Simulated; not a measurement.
# TiTe2, a composed functional: a self-consistent calculation at fixed positions

Program: an electronic-structure code (development build), plane waves with its own PAW datasets. The cell is disordered. It was generated, and needn't be a real material.

## Input

Lengths are in Å, energies in eV and positions fractional. Keys for the starting density, mixing and convergence are left out.

```yaml
crystal:
  lattice:
    - [3.956544, -0.786204, 0.256787]
    - [-0.409833, 4.132761, -0.392407]
    - [0.024476, 0.067536, 5.239608]
  atoms:
    - { symbol: Ti, position: [0.68292, 0.375522, 0.98507] }
    - { symbol: Te, position: [0.303432, 0.781395, 0.278914] }
    - { symbol: Te, position: [0.922658, 0.185363, 0.490643] }
kpoints:
  mp_grid: { grid: [5, 5, 4], shift: [0.0, 0.0, 0.5] }
magnetization:
  spin_polarized: false
scf:
  occupations: { method: cold, width: 0.1744 }
  lower_state_search: "off"
hamiltonian:
  pseudopotentials: { kind: paw }
  xc:
    exchange: { pbe: { weight: 1.0, kappa: 0.94, mu: 0.2386 } }
    correlation: lyp
basis:
  ecutwfc: 420
```

## Result

- Free energy: -16496.2789 eV per cell, -5498.7596 eV per atom (its zero depends on the PAW datasets)
- Energy extrapolated to zero smearing: -16496.2766 eV per cell
- Valence electrons: 44
- k-points at the start of the run: 50
- Spin: not polarised

Electrons near each atom are the smooth valence density's integral over a sphere (radii in Å: Ti 1.40, Te 1.40). The spheres may overlap, only waves up to 11 Å⁻¹ are summed, and the values aren't ionic charges.

| Atom | Electrons |
|---|---|
| Ti 1 | 10.60 |
| Te 2 | 14.31 |
| Te 3 | 14.28 |

Long-wave Fourier components of the smooth valence density, as its integral over the cell times exp(-iG·r), in electrons:

| h k l | d, Å | Re | Im |
|---|---|---|---|
| 0 0 1 | 5.218 | -5.61 | -12.7 |
| 0 1 0 | 3.978 | 0.56 | -5.43 |
| 1 0 0 | 3.859 | 2.73 | 2.47 |
| 1 -1 0 | 3.289 | -13.7 | 4.22 |
| 0 1 -1 | 3.268 | -19.5 | 4.73 |
| 1 0 1 | 3.169 | -20.7 | 6.37 |
| 0 1 1 | 3.068 | -0.07 | -0.56 |
| 1 0 -1 | 3.040 | -1.61 | 1.43 |
| 1 -1 1 | 2.905 | 2.18 | -7.31 |
| 1 -1 -1 | 2.675 | -2.37 | -22.8 |
| 0 0 2 | 2.609 | 6.75 | 4.86 |
| 1 1 0 | 2.438 | 18.3 | -10.9 |
| 0 1 -2 | 2.250 | -1.53 | -16.7 |
| 1 1 -1 | 2.219 | 2.21 | 8.60 |

This state isn't known to be the ground state.
